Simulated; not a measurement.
# YPd2SnCu2O4H4, r2SCAN: a self-consistent calculation at fixed positions

Program: an electronic-structure code (development build), plane waves with its own PAW datasets. The cell is a stack of two films. It was generated, and needn't be a real material.

## Input

Lengths are in Å, energies in eV and positions fractional. Keys for the starting density, mixing and convergence are left out.

```yaml
crystal:
  lattice:
    - [5.033885, -0.010129, 0.051161]
    - [0.012362, -6.197838, -0.008905]
    - [0.062005, 0.008842, 6.195436]
  atoms:
    - { symbol: "Y", position: [0.925069, 0.541599, 0.215403] }
    - { symbol: Pd, position: [0.449485, 0.306423, 0.216855] }
    - { symbol: Pd, position: [0.387492, 0.757217, 0.208424] }
    - { symbol: Sn, position: [0.911031, 0.044635, 0.201266] }
    - { symbol: Cu, position: [0.292536, 0.970301, 0.850074] }
    - { symbol: Cu, position: [0.815756, 0.667384, 0.689895] }
    - { symbol: O, position: [0.302245, 0.12643, 0.545058] }
    - { symbol: O, position: [0.793695, 0.343864, 0.499291] }
    - { symbol: O, position: [0.359191, 0.692034, 0.674871] }
    - { symbol: O, position: [0.808212, 0.929384, 0.855388] }
    - { symbol: H, position: [0.157602, 0.223048, 0.534231] }
    - { symbol: H, position: [0.607985, 0.22645, 0.543168] }
    - { symbol: H, position: [0.370971, 0.489318, 0.67959] }
    - { symbol: H, position: [0.848337, 0.107875, 0.803908] }
kpoints:
  mp_grid: { grid: [4, 3, 3], shift: [0.0, 0.5, 0.5] }
magnetization:
  spin_polarized: false
scf:
  occupations: { method: methfessel_paxton, width: 0.2077 }
  lower_state_search: "off"
hamiltonian:
  pseudopotentials: { kind: paw }
  xc: r2scan
basis:
  ecutwfc: 500
```

## Result

- Free energy: -39464.4442 eV per cell, -2818.8889 eV per atom (its zero depends on the PAW datasets)
- Energy extrapolated to zero smearing: -39464.4439 eV per cell
- Valence electrons: 127
- k-points at the start of the run: 19
- Spin: not polarised

Electrons near each atom are the smooth valence density's integral over a sphere (radii in Å: Y 1.40, Pd 1.40, Sn 1.40, Cu 1.40, O 0.95, H 0.66). The spheres may overlap, only waves up to 11 Å⁻¹ are summed, and the values aren't ionic charges.

| Atom | Electrons |
|---|---|
| Y 1 | 8.89 |
| Pd 2 | 17.21 |
| Pd 3 | 17.20 |
| Sn 4 | 12.17 |
| Cu 5 | 18.29 |
| Cu 6 | 18.31 |
| O 7 | 5.82 |
| O 8 | 5.66 |
| O 9 | 5.53 |
| O 10 | 5.68 |
| H 11 | 1.13 |
| H 12 | 0.62 |
| H 13 | 0.58 |
| H 14 | 0.67 |

Long-wave Fourier components of the smooth valence density, as its integral over the cell times exp(-iG·r), in electrons:

| h k l | d, Å | Re | Im |
|---|---|---|---|
| 0 1 0 | 6.198 | 10.8 | 15.4 |
| 0 0 1 | 6.194 | 5.05 | -7.76 |
| 1 0 0 | 5.033 | -9.50 | -5.39 |
| 0 1 -1 | 4.388 | 37.1 | -4.94 |
| 0 1 1 | 4.375 | -3.78 | 15.4 |
| 1 0 1 | 3.945 | -8.38 | -0.90 |
| 1 1 0 | 3.915 | -1.08 | -15.3 |
| 1 -1 0 | 3.899 | 2.50 | -22.4 |
| 1 0 -1 | 3.868 | 1.56 | -20.3 |
| 1 1 1 | 3.330 | 22.5 | -21.1 |
| 1 -1 1 | 3.326 | 16.5 | 7.73 |
| 1 1 -1 | 3.289 | -7.81 | 23.3 |
| 1 -1 -1 | 3.274 | -19.7 | -0.04 |
| 0 2 0 | 3.099 | -5.82 | -6.13 |

This state isn't known to be the ground state.
